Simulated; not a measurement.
# Te8Ta2, PBE: a self-consistent calculation at fixed positions

Program: an electronic-structure code (development build), plane waves with its own PAW datasets. The cell is a crystal's, with a point defect. It was generated, and needn't be a real material.

## Input

Lengths are in Å, energies in eV and positions fractional. Keys for the starting density, mixing and convergence are left out.

```yaml
crystal:
  lattice:
    - [6.289095, -0.062054, -0.098859]
    - [-0.062054, 6.444829, -0.059428]
    - [-0.103336, -0.062119, 6.76519]
  atoms:
    - { symbol: Te, position: [0.022712, 0.981213, 0.21745] }
    - { symbol: Ta, position: [0.995524, 0.979968, 0.743672] }
    - { symbol: Te, position: [0.145187, 0.306407, 0.983853] }
    - { symbol: Te, position: [0.657453, 0.092648, 0.006667] }
    - { symbol: Te, position: [0.862393, 0.67388, 0.007706] }
    - { symbol: Te, position: [0.329004, 0.859363, 0.986912] }
    - { symbol: Ta, position: [0.856789, 0.347691, 0.519466] }
    - { symbol: Te, position: [0.287317, 0.116988, 0.494514] }
    - { symbol: Te, position: [0.107511, 0.640679, 0.507722] }
    - { symbol: Te, position: [0.676728, 0.846777, 0.490027] }
kpoints:
  mp_grid: { grid: [3, 3, 3], shift: [0.0, 0.0, 0.0] }
magnetization:
  spin_polarized: false
scf:
  occupations: { method: fermi_dirac }
  lower_state_search: "off"
hamiltonian:
  pseudopotentials: { kind: paw }
  xc: pbe
basis:
  ecutwfc: 420
```

## Result

- Free energy: -75695.1376 eV per cell, -7569.5138 eV per atom (its zero depends on the PAW datasets)
- Energy extrapolated to zero smearing: -75695.0080 eV per cell
- Valence electrons: 154
- k-points at the start of the run: 14
- Spin: not polarised

Electrons near each atom are the smooth valence density's integral over a sphere (radii in Å: Te 1.40, Ta 1.40). The spheres may overlap, only waves up to 11 Å⁻¹ are summed, and the values aren't ionic charges.

| Atom | Electrons |
|---|---|
| Te 1 | 14.47 |
| Ta 2 | 11.43 |
| Te 3 | 14.17 |
| Te 4 | 14.28 |
| Te 5 | 14.25 |
| Te 6 | 14.38 |
| Ta 7 | 11.05 |
| Te 8 | 14.28 |
| Te 9 | 14.38 |
| Te 10 | 14.18 |

Long-wave Fourier components of the smooth valence density, as its integral over the cell times exp(-iG·r), in electrons:

| h k l | d, Å | Re | Im |
|---|---|---|---|
| 0 0 1 | 6.762 | 5.32 | -0.57 |
| 0 1 0 | 6.443 | 37.1 | 9.41 |
| 1 0 0 | 6.286 | 36.0 | -3.96 |
| 0 1 -1 | 4.709 | 5.54 | 2.90 |
| 1 0 -1 | 4.677 | -2.78 | 0.87 |
| 0 1 1 | 4.621 | 8.95 | -5.73 |
| 1 -1 0 | 4.545 | -0.41 | -4.34 |
| 1 0 1 | 4.534 | -1.63 | -0.34 |
| 1 1 0 | 4.455 | -17.3 | -0.61 |
| 1 -1 -1 | 3.788 | 1.86 | 6.89 |
| 1 1 -1 | 3.782 | 2.34 | 2.79 |
| 1 -1 1 | 3.756 | -3.66 | -1.84 |
| 1 1 1 | 3.662 | 3.46 | -0.35 |
| 0 0 2 | 3.381 | 61.8 | -3.61 |

This state isn't known to be the ground state.
